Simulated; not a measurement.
# Nb5Ni4P4, PBE: a self-consistent calculation at fixed positions

Program: an electronic-structure code (development build), plane waves with its own PAW datasets. The cell is a slab in vacuum. It was generated, and needn't be a real material.

## Input

Lengths are in Å, energies in eV and positions fractional. Keys for the starting density, mixing and convergence are left out.

```yaml
crystal:
  lattice:
    - [7.18794, 0.0, 0.0]
    - [-0.091856, -7.091803, 0.0]
    - [0.0, 0.0, 19.81862015]
  atoms:
    - { symbol: Nb, position: [0.926513, 0.071854, 0.50789801], spin: 1.0 }
    - { symbol: Nb, position: [0.299505, 0.090682, 0.4288896], spin: 1.0 }
    - { symbol: Nb, position: [0.060293, 0.664816, 0.44918819], spin: 1.0 }
    - { symbol: Nb, position: [0.595743, 0.008888, 0.56189386], spin: 1.0 }
    - { symbol: Nb, position: [0.826312, 0.409279, 0.55493538], spin: 1.0 }
    - { symbol: Ni, position: [0.440404, 0.72637, 0.49015207], spin: 2.0 }
    - { symbol: Ni, position: [0.706063, 0.572892, 0.43009012], spin: 2.0 }
    - { symbol: Ni, position: [0.426808, 0.347838, 0.52917218], spin: 2.0 }
    - { symbol: Ni, position: [0.178391, 0.586498, 0.5711104], spin: 2.0 }
    - { symbol: P, position: [0.615716, 0.23865, 0.46786595] }
    - { symbol: P, position: [0.164842, 0.396789, 0.48982297] }
    - { symbol: P, position: [0.20567, 0.883872, 0.55508883] }
    - { symbol: P, position: [0.729515, 0.772353, 0.51597443] }
kpoints:
  mp_grid: { grid: [3, 3, 1], shift: [0.5, 0.5, 0.0] }
magnetization:
  spin_polarized: true
scf:
  occupations: { method: gaussian, width: 0.0365 }
hamiltonian:
  pseudopotentials: { kind: paw }
  xc: pbe
efield:
  axis: 3
  dipole_correction: true
basis:
  ecutwfc: 420
```

## Result

- Free energy: -49133.8297 eV per cell, -3779.5254 eV per atom (its zero depends on the PAW datasets)
- Energy extrapolated to zero smearing: -49133.8258 eV per cell
- Valence electrons: 157
- k-points at the start of the run: 5
- Spin: collinear
- Total spin moment of the cell: about 3.7 μB

Electrons near each atom are the smooth valence density's integral over a sphere (radii in Å: Nb 1.40, Ni 1.38, P 1.39). The spheres may overlap, only waves up to 11 Å⁻¹ are summed, and the values aren't ionic charges. The spin moments are the program's own, from other spheres that don't overlap.

| Atom | Electrons | Spin moment, μB |
|---|---|---|
| Nb 1 | 11.41 | -0.03 |
| Nb 2 | 11.06 | 1.15 |
| Nb 3 | 11.38 | 0.21 |
| Nb 4 | 11.62 | 0.06 |
| Nb 5 | 11.21 | 0.29 |
| Ni 6 | 17.74 | 0.19 |
| Ni 7 | 17.52 | 0.10 |
| Ni 8 | 18.16 | 0.05 |
| Ni 9 | 17.94 | 0.05 |
| P 10 | 5.16 | -0.01 |
| P 11 | 5.44 | -0.01 |
| P 12 | 4.65 | -0.01 |
| P 13 | 5.31 | 0.00 |

Long-wave Fourier components of the smooth valence density, as the integral over the cell of the density times exp(-iG·r), in electrons:

| h k l | d, Å | Re | Im |
|---|---|---|---|
| 0 0 1 | 19.819 | -147 | 3.41 |
| 0 0 2 | 9.909 | 120 | -6.52 |
| 1 0 0 | 7.187 | -15.5 | -6.83 |
| 0 1 0 | 7.092 | -25.6 | 11.4 |
| 1 0 1 | 6.757 | 19.4 | 7.60 |
| 1 0 -1 | 6.757 | 11.3 | 5.15 |
| 0 1 1 | 6.677 | 27.3 | -11.3 |
| 0 1 -1 | 6.677 | 20.1 | -9.54 |
| 0 0 3 | 6.606 | -82.8 | 9.01 |
| 1 0 2 | 5.818 | -22.1 | -7.03 |
| 1 0 -2 | 5.818 | -7.78 | -3.41 |
| 0 1 2 | 5.767 | -25.4 | 9.27 |
| 0 1 -2 | 5.767 | -11.0 | 6.25 |
| 1 -1 0 | 5.081 | -8.78 | -3.73 |

This state isn't known to be the ground state.
